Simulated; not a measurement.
# C5NH5, a composed functional: a self-consistent calculation at fixed positions

Program: an electronic-structure code (development build), plane waves with its own PAW datasets. The system is an isolated atom, molecule or cluster in a periodic box.

## Input

Lengths are in Å, energies in eV and positions fractional. Keys for the starting density, mixing and convergence are left out.

```yaml
crystal:
  lattice:
    - [14.248821, 0.0, 0.0]
    - [0.0, 16.18796, 0.0]
    - [0.0, 0.0, 14.907019]
  atoms:
    - { symbol: C, position: [0.470527963, 0.568683005, 0.497663119] }
    - { symbol: C, position: [0.461286299, 0.489635946, 0.456045464] }
    - { symbol: C, position: [0.515914582, 0.428057323, 0.491074933] }
    - { symbol: C, position: [0.556342031, 0.434831604, 0.560428961] }
    - { symbol: "N", position: [0.571396502, 0.514044147, 0.602643589] }
    - { symbol: C, position: [0.529681913, 0.575385073, 0.575862885] }
    - { symbol: H, position: [0.445804085, 0.623831172, 0.473541214] }
    - { symbol: H, position: [0.413091705, 0.488341815, 0.394852236] }
    - { symbol: H, position: [0.492031342, 0.363607877, 0.460607819] }
    - { symbol: H, position: [0.586908295, 0.381587603, 0.597213288] }
    - { symbol: H, position: [0.53953697, 0.636392123, 0.605147764] }
kpoints:
  mp_grid: { grid: [1, 1, 1], shift: [0.0, 0.0, 0.0] }
magnetization:
  spin_polarized: false
scf:
  occupations: { method: fixed }
  lower_state_search: "off"
hamiltonian:
  pseudopotentials: { kind: paw }
  xc:
    exchange: { pbe: { weight: 1.0, kappa: 0.486, mu: 0.1457 } }
    correlation: lda
basis:
  ecutwfc: 420
```

## Result

- Free energy: -1720.7563 eV per cell, -156.4324 eV per atom (its zero depends on the PAW datasets)
- Valence electrons: 30
- k-points at the start of the run: 1
- Spin: not polarised

Electrons near each atom are the smooth valence density's integral over a sphere (radii in Å: C 1.06, N 1.02, H 0.66). The spheres may overlap, only waves up to 11 Å⁻¹ are summed, and the values aren't ionic charges.

| Atom | Electrons |
|---|---|
| C 1 | 4.63 |
| C 2 | 4.61 |
| C 3 | 5.11 |
| C 4 | 5.03 |
| N 5 | 5.53 |
| C 6 | 5.10 |
| H 7 | 0.96 |
| H 8 | 0.81 |
| H 9 | 0.77 |
| H 10 | 0.85 |
| H 11 | 0.88 |

Long-wave Fourier components of the smooth valence density, as its integral over the cell times exp(-iG·r), in electrons:

| h k l | d, Å | Re | Im |
|---|---|---|---|
| 0 1 0 | 16.188 | -26.8 | 0.30 |
| 0 0 1 | 14.907 | -26.8 | 5.12 |
| 1 0 0 | 14.249 | -27.9 | 2.91 |
| 0 1 1 | 10.966 | 23.1 | -4.66 |
| 0 1 -1 | 10.966 | 24.7 | 4.42 |
| 1 1 0 | 10.696 | 25.6 | -2.93 |
| 1 -1 0 | 10.696 | 24.1 | -2.26 |
| 1 0 1 | 10.300 | 21.9 | -6.81 |
| 1 0 -1 | 10.300 | 28.1 | 2.38 |
| 1 1 1 | 8.690 | -19.3 | 6.19 |
| 1 1 -1 | 8.690 | -26.7 | -1.94 |
| 1 -1 1 | 8.690 | -19.5 | 5.88 |
| 1 -1 -1 | 8.690 | -23.6 | -2.26 |
| 0 2 0 | 8.094 | 18.7 | -0.46 |

This state isn't known to be the ground state.
